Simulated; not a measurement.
# Rh3BHo, PBE: a self-consistent calculation at fixed positions

Program: an electronic-structure code (development build), plane waves with its own PAW datasets. The cell is a known structure type with other elements put in, then strained and with its atoms displaced. It was generated, and needn't be a real material.

## Input

Lengths are in Å, energies in eV and positions fractional. Keys for the starting density, mixing and convergence are left out.

```yaml
crystal:
  lattice:
    - [4.155147, -0.006737, 0.012466]
    - [-0.006737, 4.102119, 0.011189]
    - [0.012466, 0.011189, 4.112347]
  atoms:
    - { symbol: Rh, position: [0.979149, 0.51237, 0.50118] }
    - { symbol: Rh, position: [0.523862, 0.992674, 0.497833] }
    - { symbol: Rh, position: [0.493414, 0.517382, 0.999295] }
    - { symbol: B, position: [0.521659, 0.475015, 0.517866] }
    - { symbol: Ho, position: [0.984093, 0.984422, 0.029645] }
kpoints:
  mp_grid: { grid: [4, 5, 5], shift: [0.0, 0.0, 0.0] }
magnetization:
  spin_polarized: false
scf:
  occupations: { method: fermi_dirac }
  lower_state_search: "off"
hamiltonian:
  pseudopotentials: { kind: paw }
  xc: pbe
basis:
  ecutwfc: 420
```

## Result

- Free energy: -30684.0310 eV per cell, -6136.8062 eV per atom (its zero depends on the PAW datasets)
- Energy extrapolated to zero smearing: -30683.6173 eV per cell
- Valence electrons: 75
- k-points at the start of the run: 51
- Spin: not polarised

Electrons near each atom are the smooth valence density's integral over a sphere (radii in Å: Rh 1.40, B 1.15, Ho 1.40). The spheres may overlap, only waves up to 11 Å⁻¹ are summed, and the values aren't ionic charges.

| Atom | Electrons |
|---|---|
| Rh 1 | 16.61 |
| Rh 2 | 16.61 |
| Rh 3 | 16.57 |
| B 4 | 3.72 |
| Ho 5 | 19.17 |

Long-wave Fourier components of the smooth valence density, as its integral over the cell times exp(-iG·r), in electrons:

| h k l | d, Å | Re | Im |
|---|---|---|---|
| 1 0 0 | 4.155 | 1.07 | 5.09 |
| 0 0 1 | 4.112 | 0.84 | -2.81 |
| 0 1 0 | 4.102 | 1.16 | 4.34 |
| 1 0 1 | 2.932 | 4.04 | -4.74 |
| 1 -1 0 | 2.924 | 4.38 | 1.03 |
| 1 1 0 | 2.914 | 3.91 | 2.46 |
| 1 0 -1 | 2.914 | 3.54 | 0.18 |
| 0 1 1 | 2.912 | 4.11 | -1.53 |
| 0 1 -1 | 2.896 | 3.57 | 4.22 |
| 1 1 1 | 2.387 | 35.8 | -0.66 |
| 1 -1 1 | 2.383 | 35.2 | -0.17 |
| 1 -1 -1 | 2.383 | 35.1 | 3.58 |
| 1 1 -1 | 2.369 | 34.6 | 2.98 |
| 2 0 0 | 2.078 | 30.7 | 2.11 |

This state isn't known to be the ground state.
